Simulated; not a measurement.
# Si2Pr2Cu2, PBE +U: a self-consistent calculation at fixed positions

Program: an electronic-structure code (development build), plane waves with its own PAW datasets. The cell is a known structure type with other elements put in, at an estimated volume. It was generated, and needn't be a real material.

## Input

Lengths are in Å, energies in eV and positions fractional. Keys for the starting density, mixing and convergence are left out.

```yaml
crystal:
  lattice:
    - [4.34838431, 0.0, 0.0]
    - [-2.17419215, 3.76581213, 0.0]
    - [0.0, 0.0, 7.54393211]
  atoms:
    - { symbol: Si, position: [0.3333, 0.6667, 0.75], spin: 0.0 }
    - { symbol: Si, position: [0.6666, 0.3333, 0.25], spin: 0.0 }
    - { symbol: Pr, position: [0.0, 0.0, 0.0], spin: 2.0 }
    - { symbol: Pr, position: [0.0, 0.0, 0.5], spin: 2.0 }
    - { symbol: Cu, position: [0.3333, 0.6667, 0.25], spin: 1.0 }
    - { symbol: Cu, position: [0.6666, 0.3333, 0.75], spin: 1.0 }
kpoints:
  mp_grid: { grid: [5, 5, 3], shift: [0.0, 0.0, 0.5] }
magnetization:
  spin_polarized: true
scf:
  occupations: { method: fermi_dirac }
hamiltonian:
  pseudopotentials: { kind: paw }
  xc: pbe
  hubbard:
    projectors: atomic
    sites:
      - { species: Cu, l: d, u: 6.89, j: 0.59 }
      - { species: Pr, l: f, u: 5.16, j: 0.45 }
basis:
  ecutwfc: 420
```

## Result

- Free energy: -28392.7619 eV per cell, -4732.1270 eV per atom (its zero depends on the PAW datasets)
- Energy extrapolated to zero smearing: -28392.7316 eV per cell
- Valence electrons: 72
- k-points at the start of the run: 18
- Spin: collinear
- Total spin moment of the cell: about 4.2 μB

Electrons near each atom are the smooth valence density's integral over a sphere (radii in Å: Si 1.40, Pr 1.40, Cu 1.40). The spheres may overlap, only waves up to 11 Å⁻¹ are summed, and the values aren't ionic charges. The spin moments are the program's own, from other spheres that don't overlap.

| Atom | Electrons | Spin moment, μB |
|---|---|---|
| Si 1 | 3.32 | -0.03 |
| Si 2 | 3.32 | -0.03 |
| Pr 3 | 10.39 | 2.02 |
| Pr 4 | 10.39 | 2.02 |
| Cu 5 | 18.68 | 0.00 |
| Cu 6 | 18.68 | 0.00 |

Long-wave Fourier components of the smooth valence density, as its integral over the cell times exp(-iG·r), in electrons:

| h k l | d, Å | Re | Im |
|---|---|---|---|
| 0 0 2 | 3.772 | -20.9 | 0.00 |
| 0 1 0 | 3.766 | -3.19 | 0.00 |
| 1 -1 0 | 3.766 | -3.20 | -0.01 |
| 1 0 0 | 3.766 | -3.20 | -0.01 |
| 0 1 1 | 3.369 | 24.0 | 0.00 |
| 0 1 -1 | 3.369 | -24.0 | 0.00 |
| 1 -1 1 | 3.369 | 24.0 | 0.01 |
| 1 -1 -1 | 3.369 | -24.0 | -0.01 |
| 1 0 1 | 3.369 | -24.0 | -0.01 |
| 1 0 -1 | 3.369 | 24.0 | 0.01 |
| 0 1 2 | 2.665 | 23.6 | 0.00 |
| 0 1 -2 | 2.665 | 23.6 | 0.00 |
| 1 -1 2 | 2.665 | 23.7 | 0.00 |
| 1 -1 -2 | 2.665 | 23.7 | 0.00 |

This state isn't known to be the ground state. An open f shell has many self-consistent states, and a run often ends in a higher one.
